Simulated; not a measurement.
# Li2Cu2O6, PBEsol +U: a self-consistent calculation at fixed positions

Program: an electronic-structure code (development build), plane waves with its own PAW datasets. The cell is a known structure type with other elements put in, at an estimated volume. It was generated, and needn't be a real material.

## Input

Lengths are in Å, energies in eV and positions fractional. Keys for the starting density, mixing and convergence are left out.

```yaml
crystal:
  lattice:
    - [5.0992197, 0.0, 0.0]
    - [-2.54960985, 4.41606138, 0.0]
    - [-2.54960985, 1.47202079, 4.46888331]
  atoms:
    - { symbol: Li, position: [0.285, 0.715, 0.855] }
    - { symbol: Li, position: [0.785, 0.215, 0.355] }
    - { symbol: Cu, position: [0.009, 0.991, 0.027] }
    - { symbol: Cu, position: [0.509, 0.491, 0.527] }
    - { symbol: O, position: [0.1397, 0.2466, 0.2499] }
    - { symbol: O, position: [0.7534, 0.6432, 0.2499] }
    - { symbol: O, position: [0.3568, 0.8603, 0.2499] }
    - { symbol: O, position: [0.2534, 0.3603, 0.7499] }
    - { symbol: O, position: [0.8568, 0.7466, 0.7499] }
    - { symbol: O, position: [0.6397, 0.1432, 0.7499] }
kpoints:
  mp_grid: { grid: [4, 4, 4], shift: [0.0, 0.0, 0.0] }
magnetization:
  spin_polarized: true
scf:
  occupations: { method: fermi_dirac }
hamiltonian:
  pseudopotentials: { kind: paw }
  xc: pbesol
  hubbard:
    projectors: all-electron-ortho-atomic
    sites:
      - { species: Cu, l: d, u_eff: 6.77 }
      - { species: O, l: p, u_eff: 0.0 }
    v: [{ species: [Cu, O], l: [d, p], v: 1.55, r_cut: 2.22 }]
basis:
  ecutwfc: 420
```

## Result

- Free energy: -16934.4833 eV per cell, -1693.4483 eV per atom (its zero depends on the PAW datasets)
- Energy extrapolated to zero smearing: -16934.3742 eV per cell
- Valence electrons: 80
- k-points at the start of the run: 36 (the crystal's symmetry wasn't imposed)
- Spin: collinear
- Total spin moment of the cell: about 3.3 μB

Electrons near each atom are the smooth valence density's integral over a sphere (radii in Å: Li 1.40, Cu 1.40, O 0.95). The spheres may overlap, only waves up to 11 Å⁻¹ are summed, and the values aren't ionic charges. The spin moments are the program's own, from other spheres that don't overlap.

| Atom | Electrons | Spin moment, μB |
|---|---|---|
| Li 1 | 3.10 | 0.00 |
| Li 2 | 3.10 | 0.00 |
| Cu 3 | 19.74 | 0.24 |
| Cu 4 | 19.74 | 0.24 |
| O 5 | 5.46 | 0.41 |
| O 6 | 5.46 | 0.41 |
| O 7 | 5.46 | 0.41 |
| O 8 | 5.46 | 0.41 |
| O 9 | 5.46 | 0.41 |
| O 10 | 5.46 | 0.41 |

Long-wave Fourier components of the smooth valence density, as its integral over the cell times exp(-iG·r), in electrons:

| h k l | d, Å | Re | Im |
|---|---|---|---|
| 0 1 1 | 3.688 | 32.5 | -2.11 |
| 1 0 -1 | 3.688 | 32.5 | 2.11 |
| 1 -1 0 | 3.688 | 32.5 | -2.11 |
| 0 1 -1 | 2.670 | 24.2 | 9.12 |
| 1 0 1 | 2.670 | 24.2 | -9.12 |
| 1 -1 -2 | 2.670 | 24.2 | 9.12 |
| 1 1 0 | 2.550 | 19.5 | 0.00 |
| 1 -2 -1 | 2.550 | 19.5 | 0.00 |
| 2 -1 -1 | 2.550 | 19.5 | 0.00 |
| 0 0 2 | 2.234 | 2.07 | -5.11 |
| 1 -2 -2 | 2.215 | 14.9 | 0.01 |
| 1 1 1 | 2.215 | -14.9 | 0.01 |
| 1 1 -1 | 2.215 | 14.9 | 0.01 |
| 1 -2 0 | 2.215 | -14.9 | 0.01 |

This state isn't known to be the ground state.
